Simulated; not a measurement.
# O2Se2La2Cu2, r2SCAN: a self-consistent calculation at fixed positions

Program: an electronic-structure code (development build), plane waves with its own PAW datasets. The cell is a known structure type with other elements put in, at an estimated volume. It was generated, and needn't be a real material.

## Input

Lengths are in Å, energies in eV and positions fractional. Keys for the starting density, mixing and convergence are left out.

```yaml
crystal:
  lattice:
    - [4.06328397, 0.0, 0.0]
    - [0.0, 4.06328397, 0.0]
    - [0.0, 0.0, 8.66030247]
  atoms:
    - { symbol: O, position: [0.25, 0.75, 0.0] }
    - { symbol: O, position: [0.75, 0.25, 0.0] }
    - { symbol: Se, position: [0.25, 0.25, 0.661] }
    - { symbol: Se, position: [0.75, 0.75, 0.339] }
    - { symbol: La, position: [0.25, 0.25, 0.1478] }
    - { symbol: La, position: [0.75, 0.75, 0.8522] }
    - { symbol: Cu, position: [0.25, 0.75, 0.5] }
    - { symbol: Cu, position: [0.75, 0.25, 0.5] }
kpoints:
  mp_grid: { grid: [5, 5, 2], shift: [0.0, 0.0, 0.0] }
magnetization:
  spin_polarized: false
scf:
  occupations: { method: gaussian, width: 0.0842 }
  lower_state_search: "off"
hamiltonian:
  pseudopotentials: { kind: paw }
  xc: r2scan
basis:
  ecutwfc: 500
```

## Result

- Free energy: -37897.7374 eV per cell, -4737.2172 eV per atom (its zero depends on the PAW datasets)
- Energy extrapolated to zero smearing: -37897.7374 eV per cell
- Valence electrons: 104
- k-points at the start of the run: 12
- Spin: not polarised

Electrons near each atom are the smooth valence density's integral over a sphere (radii in Å: O 0.95, Se 1.40, La 1.40, Cu 1.40). The spheres may overlap, only waves up to 11 Å⁻¹ are summed, and the values aren't ionic charges.

| Atom | Electrons |
|---|---|
| O 1 | 5.73 |
| O 2 | 5.73 |
| Se 3 | 15.21 |
| Se 4 | 15.21 |
| La 5 | 8.26 |
| La 6 | 8.26 |
| Cu 7 | 18.56 |
| Cu 8 | 18.56 |

Long-wave Fourier components of the smooth valence density, as its integral over the cell times exp(-iG·r), in electrons:

| h k l | d, Å | Re | Im |
|---|---|---|---|
| 0 0 1 | 8.660 | -29.6 | 0.00 |
| 0 0 2 | 4.330 | 28.8 | 0.00 |
| 0 1 1 | 3.679 | 12.2 | 0.00 |
| 0 1 -1 | 3.679 | -12.2 | 0.00 |
| 1 0 1 | 3.679 | 12.2 | 0.00 |
| 1 0 -1 | 3.679 | -12.2 | 0.00 |
| 0 1 2 | 2.963 | -27.0 | 0.00 |
| 0 1 -2 | 2.963 | 27.0 | 0.00 |
| 1 0 2 | 2.963 | -27.0 | 0.00 |
| 1 0 -2 | 2.963 | 27.0 | 0.00 |
| 0 0 3 | 2.887 | -5.66 | 0.00 |
| 1 1 0 | 2.873 | 8.89 | 0.00 |
| 1 -1 0 | 2.873 | -8.89 | 0.00 |
| 1 1 1 | 2.727 | -12.6 | 0.00 |

This state isn't known to be the ground state.
